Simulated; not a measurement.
# Sm2Rh6B4, r2SCAN: a self-consistent calculation at fixed positions

Program: an electronic-structure code (development build), plane waves with its own PAW datasets. The cell matches entry 1510815 of the Crystallography Open Database, at 0.971 times its volume per atom.

## Input

Lengths are in Å, energies in eV and positions fractional. Keys for the starting density, mixing and convergence are left out.

```yaml
crystal:
  lattice:
    - [2.68966079, 4.65863308, 0.0]
    - [-2.68966079, 4.65863308, 3.07828286]
    - [5.37932157, 0.0, 3.07828286]
  atoms:
    - { symbol: Sm, position: [0.0, 0.0, 0.0], spin: 5.0 }
    - { symbol: Sm, position: [0.5, 0.5, 0.5], spin: 5.0 }
    - { symbol: Rh, position: [0.0, 0.0, 0.5], spin: 1.0 }
    - { symbol: Rh, position: [0.5, 0.5, 0.0], spin: 1.0 }
    - { symbol: Rh, position: [0.25, 0.25, 0.25], spin: 1.0 }
    - { symbol: Rh, position: [0.75, 0.75, 0.75], spin: 1.0 }
    - { symbol: Rh, position: [0.0, 0.5, 0.0], spin: 1.0 }
    - { symbol: Rh, position: [0.5, 0.0, 0.5], spin: 1.0 }
    - { symbol: B, position: [0.0, 0.6667, 0.3333] }
    - { symbol: B, position: [0.5, 0.1667, 0.8333] }
    - { symbol: B, position: [0.49995, 0.83335, 0.16665] }
    - { symbol: B, position: [0.99995, 0.33335, 0.66665] }
kpoints:
  mp_grid: { grid: [5, 4, 4], shift: [0.5, 0.0, 0.0] }
magnetization:
  spin_polarized: true
scf:
  occupations: { method: fermi_dirac }
hamiltonian:
  pseudopotentials: { kind: paw }
  xc: r2scan
basis:
  ecutwfc: 500
```

## Result

- Free energy: -55642.5314 eV per cell, -4636.8776 eV per atom (its zero depends on the PAW datasets)
- Energy extrapolated to zero smearing: -55642.3881 eV per cell
- Valence electrons: 146
- k-points at the start of the run: 42
- Spin: collinear
- Total spin moment of the cell: about 11.0 μB

Electrons near each atom are the smooth valence density's integral over a sphere (radii in Å: Sm 1.40, Rh 1.40, B 1.15). The spheres may overlap, only waves up to 11 Å⁻¹ are summed, and the values aren't ionic charges. The spin moments are the program's own, from other spheres that don't overlap.

| Atom | Electrons | Spin moment, μB |
|---|---|---|
| Sm 1 | 13.85 | 5.46 |
| Sm 2 | 13.85 | 5.46 |
| Rh 3 | 16.76 | -0.04 |
| Rh 4 | 16.76 | -0.04 |
| Rh 5 | 16.76 | -0.04 |
| Rh 6 | 16.76 | -0.04 |
| Rh 7 | 16.76 | -0.04 |
| Rh 8 | 16.76 | -0.04 |
| B 9 | 3.08 | -0.01 |
| B 10 | 3.08 | -0.01 |
| B 11 | 3.08 | -0.01 |
| B 12 | 3.08 | -0.01 |

Long-wave Fourier components of the smooth valence density, as its integral over the cell times exp(-iG·r), in electrons:

| h k l | d, Å | Re | Im |
|---|---|---|---|
| 1 1 0 | 4.659 | -8.10 | 0.00 |
| 1 0 1 | 4.659 | -8.10 | 0.00 |
| 0 1 -1 | 4.659 | -8.12 | 0.00 |
| 0 1 1 | 3.078 | -42.2 | 0.00 |
| 2 1 1 | 2.690 | 0.22 | 0.00 |
| 1 2 -1 | 2.690 | 0.19 | 0.00 |
| 1 -1 2 | 2.690 | 0.19 | 0.00 |
| 1 0 -1 | 2.568 | 31.1 | 0.00 |
| 1 2 1 | 2.568 | 31.1 | 0.00 |
| 1 1 2 | 2.568 | 31.1 | 0.00 |
| 1 -1 0 | 2.568 | 31.1 | 0.00 |
| 0 0 2 | 2.568 | 31.1 | 0.00 |
| 0 2 0 | 2.568 | 31.1 | 0.00 |
| 2 2 0 | 2.329 | 60.7 | 0.00 |

This state isn't known to be the ground state. An open f shell has many self-consistent states, and a run often ends in a higher one.
